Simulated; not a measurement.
# Ba2Sb2F8, PBE: a self-consistent calculation at fixed positions

Program: an electronic-structure code (development build), plane waves with its own PAW datasets. The cell is a known structure type with other elements put in, then strained and with its atoms displaced. It was generated, and needn't be a real material.

## Input

Lengths are in Å, energies in eV and positions fractional. Keys for the starting density, mixing and convergence are left out.

```yaml
crystal:
  lattice:
    - [4.360388, -0.064243, -0.018252]
    - [2.292119, -7.674591, 0.020348]
    - [0.025487, 0.023623, -6.197823]
  atoms:
    - { symbol: Ba, position: [0.131185, 0.706952, 0.228916] }
    - { symbol: Ba, position: [0.882508, 0.263564, 0.74642] }
    - { symbol: Sb, position: [0.443698, 0.194607, 0.295321] }
    - { symbol: Sb, position: [0.582883, 0.821902, 0.802359] }
    - { symbol: F, position: [0.320005, 0.396888, 0.460992] }
    - { symbol: F, position: [0.6984, 0.58125, 0.980679] }
    - { symbol: F, position: [0.344666, 0.302911, 0.028005] }
    - { symbol: F, position: [0.691626, 0.671959, 0.509221] }
    - { symbol: F, position: [0.532986, 0.955661, 0.097623] }
    - { symbol: F, position: [0.475966, 0.067399, 0.60032] }
    - { symbol: F, position: [0.894624, 0.191979, 0.279415] }
    - { symbol: F, position: [0.023348, 0.862581, 0.803763] }
kpoints:
  mp_grid: { grid: [4, 3, 3], shift: [0.5, 0.5, 0.5] }
magnetization:
  spin_polarized: false
scf:
  occupations: { method: fermi_dirac }
  lower_state_search: "off"
hamiltonian:
  pseudopotentials: { kind: paw }
  xc: pbe
total_charge: -1
basis:
  ecutwfc: 420
```

## Result

- Free energy: -31327.6561 eV per cell, -2610.6380 eV per atom (its zero depends on the PAW datasets)
- Energy extrapolated to zero smearing: -31327.5499 eV per cell
- Valence electrons: 107
- k-points at the start of the run: 18
- Spin: not polarised

Electrons near each atom are the smooth valence density's integral over a sphere (radii in Å: Ba 1.40, Sb 1.40, F 0.96). The spheres may overlap, only waves up to 11 Å⁻¹ are summed, and the values aren't ionic charges.

| Atom | Electrons |
|---|---|
| Ba 1 | 7.41 |
| Ba 2 | 7.41 |
| Sb 3 | 14.04 |
| Sb 4 | 13.35 |
| F 5 | 6.82 |
| F 6 | 6.72 |
| F 7 | 6.82 |
| F 8 | 6.72 |
| F 9 | 6.77 |
| F 10 | 6.76 |
| F 11 | 6.77 |
| F 12 | 6.75 |

Long-wave Fourier components of the smooth valence density, as its integral over the cell times exp(-iG·r), in electrons:

| h k l | d, Å | Re | Im |
|---|---|---|---|
| 0 1 0 | 7.640 | 10.4 | -3.97 |
| 0 0 1 | 6.197 | 2.43 | -1.77 |
| 0 1 -1 | 4.832 | 21.0 | 4.59 |
| 0 1 1 | 4.795 | -17.2 | 13.4 |
| 1 1 0 | 4.225 | -22.4 | 4.65 |
| 1 0 0 | 4.160 | -23.4 | 5.45 |
| 0 2 0 | 3.820 | -23.0 | -0.40 |
| 1 1 1 | 3.501 | 15.3 | -6.68 |
| 1 1 -1 | 3.481 | -14.7 | -4.04 |
| 1 0 1 | 3.470 | -10.8 | 5.85 |
| 1 0 -1 | 3.438 | 12.0 | 0.53 |
| 1 2 0 | 3.361 | 6.90 | 0.73 |
| 1 -1 0 | 3.265 | 6.24 | -2.43 |
| 0 2 -1 | 3.263 | 18.9 | 6.19 |

This state isn't known to be the ground state.
